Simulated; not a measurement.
# Ba4Fe2Zn5S4, RPBE: a self-consistent calculation at fixed positions

Program: an electronic-structure code (development build), plane waves with its own PAW datasets. The cell is a known structure type with other elements put in, then strained and with its atoms displaced. It was generated, and needn't be a real material.

## Input

Lengths are in Å, energies in eV and positions fractional. Keys for the starting density, mixing and convergence are left out.

```yaml
crystal:
  lattice:
    - [-0.065325, -0.058148, 4.713779]
    - [6.363994, -6.289971, 2.347258]
    - [6.156264, 6.016916, -2.522588]
  atoms:
    - { symbol: Ba, position: [0.058906, 0.190726, 0.30054] }
    - { symbol: Ba, position: [0.261558, 0.686489, 0.185799] }
    - { symbol: Ba, position: [0.955916, 0.819648, 0.691164] }
    - { symbol: Ba, position: [0.757826, 0.305829, 0.802819] }
    - { symbol: Fe, position: [0.753583, 0.502401, 0.494667] }
    - { symbol: Fe, position: [0.252885, 0.486968, 0.507732] }
    - { symbol: Zn, position: [0.007573, 0.993459, 0.990406] }
    - { symbol: Zn, position: [0.312026, 0.061218, 0.661086] }
    - { symbol: Zn, position: [0.378584, 0.329609, 0.080595] }
    - { symbol: Zn, position: [0.689499, 0.917559, 0.334713] }
    - { symbol: Zn, position: [0.633476, 0.665133, 0.92787] }
    - { symbol: S, position: [0.419564, 0.698761, 0.522016] }
    - { symbol: S, position: [0.103872, 0.479554, 0.688429] }
    - { symbol: S, position: [0.593428, 0.300305, 0.483472] }
    - { symbol: S, position: [0.913777, 0.524491, 0.311458] }
kpoints:
  mp_grid: { grid: [4, 2, 2], shift: [0.5, 0.0, 0.0] }
magnetization:
  spin_polarized: false
scf:
  occupations: { method: fermi_dirac, width: 0.1186 }
  lower_state_search: "off"
hamiltonian:
  pseudopotentials: { kind: paw }
  xc: rpbe
basis:
  ecutwfc: 420
```

## Result

- Free energy: -53055.5753 eV per cell, -3537.0384 eV per atom (its zero depends on the PAW datasets)
- Energy extrapolated to zero smearing: -53055.3176 eV per cell
- Valence electrons: 156
- k-points at the start of the run: 8
- Spin: not polarised

Electrons near each atom are the smooth valence density's integral over a sphere (radii in Å: Ba 1.40, Fe 1.40, Zn 1.40, S 1.32). The spheres may overlap, only waves up to 11 Å⁻¹ are summed, and the values aren't ionic charges.

| Atom | Electrons |
|---|---|
| Ba 1 | 7.46 |
| Ba 2 | 7.49 |
| Ba 3 | 7.49 |
| Ba 4 | 7.50 |
| Fe 5 | 17.12 |
| Fe 6 | 17.27 |
| Zn 7 | 11.03 |
| Zn 8 | 10.99 |
| Zn 9 | 10.98 |
| Zn 10 | 10.96 |
| Zn 11 | 10.98 |
| S 12 | 5.56 |
| S 13 | 6.01 |
| S 14 | 5.69 |
| S 15 | 5.92 |

Long-wave Fourier components of the smooth valence density, as its integral over the cell times exp(-iG·r), in electrons:

| h k l | d, Å | Re | Im |
|---|---|---|---|
| 0 1 0 | 8.949 | -23.8 | 0.39 |
| 0 0 1 | 8.558 | -25.4 | 0.49 |
| 0 1 1 | 6.254 | 23.0 | 2.57 |
| 0 1 -1 | 6.118 | 23.7 | -0.43 |
| 0 2 0 | 4.474 | 23.7 | 3.84 |
| 1 0 -1 | 4.451 | 1.30 | -1.59 |
| 1 1 -1 | 4.436 | 4.73 | -2.30 |
| 1 1 0 | 4.368 | -1.20 | -1.08 |
| 1 0 0 | 4.359 | -0.87 | -0.49 |
| 0 0 2 | 4.279 | 23.9 | -1.37 |
| 0 2 1 | 4.001 | -23.1 | 0.22 |
| 0 2 -1 | 3.930 | -33.3 | -5.63 |
| 0 1 2 | 3.894 | -34.7 | 1.25 |
| 0 1 -2 | 3.828 | -18.6 | -0.78 |

This state isn't known to be the ground state.
